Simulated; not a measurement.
# Zn2V4O8, PBE +U: a self-consistent calculation at fixed positions

Program: an electronic-structure code (development build), plane waves with its own PAW datasets. The cell is a known structure type with other elements put in, at an estimated volume. It was generated, and needn't be a real material.

## Input

Lengths are in Å, energies in eV and positions fractional. Keys for the starting density, mixing and convergence are left out.

```yaml
crystal:
  lattice:
    - [0.0, 4.16483701, 4.16483701]
    - [4.16483701, 0.0, 4.16483701]
    - [4.16483701, 4.16483701, 0.0]
  atoms:
    - { symbol: Zn, position: [0.0, 0.0, 0.0] }
    - { symbol: Zn, position: [0.25, 0.25, 0.25] }
    - { symbol: V, position: [0.625, 0.625, 0.625] }
    - { symbol: V, position: [0.125, 0.625, 0.625] }
    - { symbol: V, position: [0.625, 0.625, 0.125] }
    - { symbol: V, position: [0.625, 0.125, 0.625] }
    - { symbol: O, position: [0.394, 0.394, 0.394] }
    - { symbol: O, position: [0.432, 0.856, 0.856] }
    - { symbol: O, position: [0.394, 0.394, 0.818] }
    - { symbol: O, position: [0.856, 0.432, 0.856] }
    - { symbol: O, position: [0.818, 0.394, 0.394] }
    - { symbol: O, position: [0.856, 0.856, 0.856] }
    - { symbol: O, position: [0.394, 0.818, 0.394] }
    - { symbol: O, position: [0.856, 0.856, 0.432] }
kpoints:
  mp_grid: { grid: [4, 4, 4], shift: [0.0, 0.0, 0.0] }
magnetization:
  spin_polarized: true
scf:
  occupations: { method: fermi_dirac }
hamiltonian:
  pseudopotentials: { kind: paw }
  xc: pbe
  hubbard:
    projectors: all-electron-ortho-atomic
    sites: [{ species: V, l: d, u_eff: 1.68 }]
basis:
  ecutwfc: 420
```

## Result

- Free energy: -22828.9747 eV per cell, -1630.6410 eV per atom (its zero depends on the PAW datasets)
- Energy extrapolated to zero smearing: -22828.9679 eV per cell
- Valence electrons: 124
- k-points at the start of the run: 36 (the crystal's symmetry wasn't imposed)
- Spin: collinear
- Total spin moment of the cell: about 0.0 μB

Electrons near each atom are the smooth valence density's integral over a sphere (radii in Å: Zn 1.40, V 1.40, O 0.95). The spheres may overlap, only waves up to 11 Å⁻¹ are summed, and the values aren't ionic charges. The spin moments are the program's own, from other spheres that don't overlap.

| Atom | Electrons | Spin moment, μB |
|---|---|---|
| Zn 1 | 11.33 | 0.00 |
| Zn 2 | 11.33 | 0.00 |
| V 3 | 13.46 | 1.39 |
| V 4 | 13.45 | -1.39 |
| V 5 | 13.45 | 1.38 |
| V 6 | 13.45 | -1.38 |
| O 7 | 5.83 | -0.02 |
| O 8 | 5.83 | 0.01 |
| O 9 | 5.83 | 0.02 |
| O 10 | 5.83 | -0.02 |
| O 11 | 5.83 | 0.01 |
| O 12 | 5.83 | -0.02 |
| O 13 | 5.83 | -0.02 |
| O 14 | 5.83 | 0.02 |

Long-wave Fourier components of the smooth valence density, as its integral over the cell times exp(-iG·r), in electrons:

| h k l | d, Å | Re | Im |
|---|---|---|---|
| 0 0 1 | 4.809 | -10.2 | 10.2 |
| 0 1 0 | 4.809 | -10.2 | 10.2 |
| 1 0 0 | 4.809 | -10.3 | 10.3 |
| 1 1 1 | 4.809 | -10.3 | -10.3 |
| 0 1 -1 | 2.945 | 18.7 | 0.00 |
| 1 0 -1 | 2.945 | 18.6 | 0.00 |
| 1 1 2 | 2.945 | 18.6 | 0.00 |
| 1 2 1 | 2.945 | 18.6 | 0.00 |
| 1 -1 0 | 2.945 | 18.6 | 0.00 |
| 2 1 1 | 2.945 | 18.7 | 0.00 |
| 0 1 2 | 2.511 | 16.4 | 16.4 |
| 0 2 1 | 2.511 | 16.4 | 16.4 |
| 1 0 2 | 2.511 | 16.4 | 16.4 |
| 1 1 -1 | 2.511 | 16.4 | -16.4 |

This state isn't known to be the ground state.
